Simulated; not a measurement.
# GdS4, PBE: a self-consistent calculation at fixed positions

Program: an electronic-structure code (development build), plane waves with its own PAW datasets. The cell is a crystal's, with a point defect. It was generated, and needn't be a real material.

## Input

Lengths are in Å, energies in eV and positions fractional. Keys for the starting density, mixing and convergence are left out.

```yaml
crystal:
  lattice:
    - [0.033354, 3.987066, 4.024037]
    - [4.018344, 0.036965, 4.020425]
    - [4.029169, 3.99428, 0.02614]
  atoms:
    - { symbol: Gd, position: [0.214476, 0.309393, 0.287647] }
    - { symbol: S, position: [0.639667, 0.625983, 0.592611] }
    - { symbol: S, position: [0.10168, 0.630358, 0.563843] }
    - { symbol: S, position: [0.593984, 0.682694, 0.090253] }
    - { symbol: S, position: [0.651023, 0.111327, 0.681445] }
kpoints:
  mp_grid: { grid: [4, 4, 4], shift: [0.5, 0.0, 0.5] }
magnetization:
  spin_polarized: false
scf:
  occupations: { method: fermi_dirac }
  lower_state_search: "off"
hamiltonian:
  pseudopotentials: { kind: paw }
  xc: pbe
basis:
  ecutwfc: 420
```

## Result

- Free energy: -12934.3471 eV per cell, -2586.8694 eV per atom (its zero depends on the PAW datasets)
- Energy extrapolated to zero smearing: -12933.9057 eV per cell
- Valence electrons: 42
- k-points at the start of the run: 32
- Spin: not polarised

Electrons near each atom are the smooth valence density's integral over a sphere (radii in Å: Gd 1.40, S 1.32). The spheres may overlap, only waves up to 11 Å⁻¹ are summed, and the values aren't ionic charges.

| Atom | Electrons |
|---|---|
| Gd 1 | 15.73 |
| S 2 | 5.08 |
| S 3 | 5.13 |
| S 4 | 5.07 |
| S 5 | 5.08 |

Long-wave Fourier components of the smooth valence density, as its integral over the cell times exp(-iG·r), in electrons:

| h k l | d, Å | Re | Im |
|---|---|---|---|
| 1 1 1 | 4.651 | -0.12 | 7.33 |
| 0 0 1 | 4.611 | -8.91 | -7.84 |
| 1 0 0 | 4.600 | -2.18 | -6.90 |
| 0 1 0 | 4.594 | -9.40 | -5.61 |
| 1 1 0 | 4.009 | -13.8 | 1.99 |
| 0 1 1 | 4.007 | -6.80 | 7.46 |
| 1 0 1 | 3.972 | -17.6 | -0.13 |
| 1 2 1 | 2.842 | 6.88 | -6.00 |
| 1 1 2 | 2.837 | 6.66 | -7.12 |
| 2 1 1 | 2.832 | 9.64 | -3.85 |
| 1 0 -1 | 2.826 | 8.71 | 4.90 |
| 0 1 -1 | 2.811 | 10.1 | -2.48 |
| 1 -1 0 | 2.805 | 7.80 | 6.80 |
| 1 2 2 | 2.427 | -6.12 | -8.34 |

This state isn't known to be the ground state.
